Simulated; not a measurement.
# GeAg2S4Ba, a composed functional: a self-consistent calculation at fixed positions

Program: an electronic-structure code (development build), plane waves with its own PAW datasets. The cell is a known structure type with other elements put in, at an estimated volume, with no exact symmetry. It was generated, and needn't be a real material.

## Input

Lengths are in Å, energies in eV and positions fractional. Keys for the starting density, mixing and convergence are left out.

```yaml
crystal:
  lattice:
    - [-3.48894887, 3.26574613, 3.82215815]
    - [3.3883217, -3.36959059, 3.82489862]
    - [3.43183052, 3.31247224, -3.91060131]
  atoms:
    - { symbol: Ge, position: [0.474807, 0.51686, 0.000865] }
    - { symbol: Ag, position: [0.73491, 0.256753, 0.536849] }
    - { symbol: Ag, position: [0.257685, 0.719689, 0.490372] }
    - { symbol: S, position: [0.520086, 0.519779, 0.343071] }
    - { symbol: S, position: [0.508789, 0.883245, 0.036856] }
    - { symbol: S, position: [0.170701, 0.175244, 0.661631] }
    - { symbol: S, position: [0.852746, 0.456996, 0.003818] }
    - { symbol: Ba, position: [0.022264, 0.013876, 0.029751] }
kpoints:
  mp_grid: { grid: [4, 4, 4], shift: [0.0, 0.0, 0.0] }
magnetization:
  spin_polarized: false
scf:
  occupations: { method: fermi_dirac }
  lower_state_search: "off"
hamiltonian:
  pseudopotentials: { kind: paw }
  xc: { exchange: slater, correlation: lda }
basis:
  ecutwfc: 420
```

## Result

- Free energy: -28394.5260 eV per cell, -3549.3158 eV per atom (its zero depends on the PAW datasets)
- Energy extrapolated to zero smearing: -28394.5253 eV per cell
- Valence electrons: 86
- k-points at the start of the run: 36
- Spin: not polarised

Electrons near each atom are the smooth valence density's integral over a sphere (radii in Å: Ge 1.40, Ag 1.40, S 1.32, Ba 1.40). The spheres may overlap, only waves up to 11 Å⁻¹ are summed, and the values aren't ionic charges.

| Atom | Electrons |
|---|---|
| Ge 1 | 14.07 |
| Ag 2 | 18.16 |
| Ag 3 | 18.07 |
| S 4 | 5.66 |
| S 5 | 5.48 |
| S 6 | 5.63 |
| S 7 | 5.43 |
| Ba 8 | 7.38 |

Long-wave Fourier components of the smooth valence density, as the integral over the cell of the density times exp(-iG·r), in electrons:

| h k l | d, Å | Re | Im |
|---|---|---|---|
| 1 0 -1 | 5.155 | -2.58 | -1.79 |
| 0 1 -1 | 5.053 | -10.6 | 0.38 |
| 0 1 0 | 5.023 | -12.6 | -1.28 |
| 1 0 0 | 4.919 | -11.7 | -2.36 |
| 1 -1 0 | 4.775 | -11.6 | 4.86 |
| 0 0 1 | 4.692 | -9.73 | 0.46 |
| 1 1 -1 | 3.821 | -18.9 | -4.30 |
| 1 -1 -1 | 3.409 | 31.4 | 3.77 |
| 1 -1 1 | 3.288 | 32.8 | -1.25 |
| 1 1 -2 | 3.019 | 35.7 | 0.18 |
| 0 2 -1 | 2.986 | 37.1 | 12.8 |
| 2 0 -1 | 2.981 | 36.1 | 13.6 |
| 1 1 0 | 2.910 | 35.2 | -4.39 |
| 2 -1 -1 | 2.842 | -14.3 | -10.4 |

This state isn't known to be the ground state.
